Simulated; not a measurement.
# Ta4Te4Se4Ga, PBE: a self-consistent calculation at fixed positions

Program: an electronic-structure code (development build), plane waves with its own PAW datasets. The cell matches entry 4000751 of the Crystallography Open Database, at 1.045 times its volume per atom.

## Input

Lengths are in Å, energies in eV and positions fractional. Keys for the starting density, mixing and convergence are left out.

```yaml
crystal:
  lattice:
    - [0.0, 5.501418, 5.501418]
    - [5.501418, 0.0, 5.501418]
    - [5.501418, 5.501418, 0.0]
  atoms:
    - { symbol: Ta, position: [0.5985, 0.5985, 0.5985] }
    - { symbol: Ta, position: [0.2045, 0.5985, 0.5985] }
    - { symbol: Ta, position: [0.5985, 0.5985, 0.2045] }
    - { symbol: Ta, position: [0.5985, 0.2045, 0.5985] }
    - { symbol: Te, position: [0.86367, 0.86367, 0.86367] }
    - { symbol: Te, position: [0.40899, 0.86367, 0.86367] }
    - { symbol: Te, position: [0.86367, 0.86367, 0.40899] }
    - { symbol: Te, position: [0.86367, 0.40899, 0.86367] }
    - { symbol: Se, position: [0.36673, 0.36673, 0.36673] }
    - { symbol: Se, position: [0.89981, 0.36673, 0.36673] }
    - { symbol: Se, position: [0.36673, 0.36673, 0.89981] }
    - { symbol: Se, position: [0.36673, 0.89981, 0.36673] }
    - { symbol: Ga, position: [0.0, 0.0, 0.0] }
kpoints:
  mp_grid: { grid: [3, 3, 3], shift: [0.0, 0.0, 0.0] }
magnetization:
  spin_polarized: false
scf:
  occupations: { method: fermi_dirac }
  lower_state_search: "off"
hamiltonian:
  pseudopotentials: { kind: paw }
  xc: pbe
basis:
  ecutwfc: 420
```

## Result

- Free energy: -93315.7959 eV per cell, -7178.1381 eV per atom (its zero depends on the PAW datasets)
- Energy extrapolated to zero smearing: -93315.6765 eV per cell
- Valence electrons: 193
- k-points at the start of the run: 4
- Spin: not polarised

Electrons near each atom are the smooth valence density's integral over a sphere (radii in Å: Ta 1.40, Te 1.40, Se 1.40, Ga 1.40). The spheres may overlap, only waves up to 11 Å⁻¹ are summed, and the values aren't ionic charges.

| Atom | Electrons |
|---|---|
| Ta 1 | 11.14 |
| Ta 2 | 11.14 |
| Ta 3 | 11.14 |
| Ta 4 | 11.14 |
| Te 5 | 14.20 |
| Te 6 | 14.20 |
| Te 7 | 14.20 |
| Te 8 | 14.20 |
| Se 9 | 15.13 |
| Se 10 | 15.13 |
| Se 11 | 15.13 |
| Se 12 | 15.13 |
| Ga 13 | 12.11 |

Long-wave Fourier components of the smooth valence density, as its integral over the cell times exp(-iG·r), in electrons:

| h k l | d, Å | Re | Im |
|---|---|---|---|
| 0 0 1 | 6.353 | -13.6 | 8.73 |
| 0 1 0 | 6.353 | -13.6 | 8.73 |
| 1 0 0 | 6.353 | -13.6 | 8.73 |
| 1 1 1 | 6.353 | -13.6 | -8.73 |
| 0 1 1 | 5.501 | 11.5 | 0.00 |
| 1 0 1 | 5.501 | 11.5 | 0.00 |
| 1 1 0 | 5.501 | 11.5 | 0.00 |
| 0 1 -1 | 3.890 | 15.2 | 0.00 |
| 1 0 -1 | 3.890 | 15.2 | 0.00 |
| 1 1 2 | 3.890 | 15.2 | 0.00 |
| 1 2 1 | 3.890 | 15.2 | 0.00 |
| 1 -1 0 | 3.890 | 15.2 | 0.00 |
| 2 1 1 | 3.890 | 15.2 | 0.00 |
| 1 1 -1 | 3.317 | 16.9 | -6.99 |

This state isn't known to be the ground state.
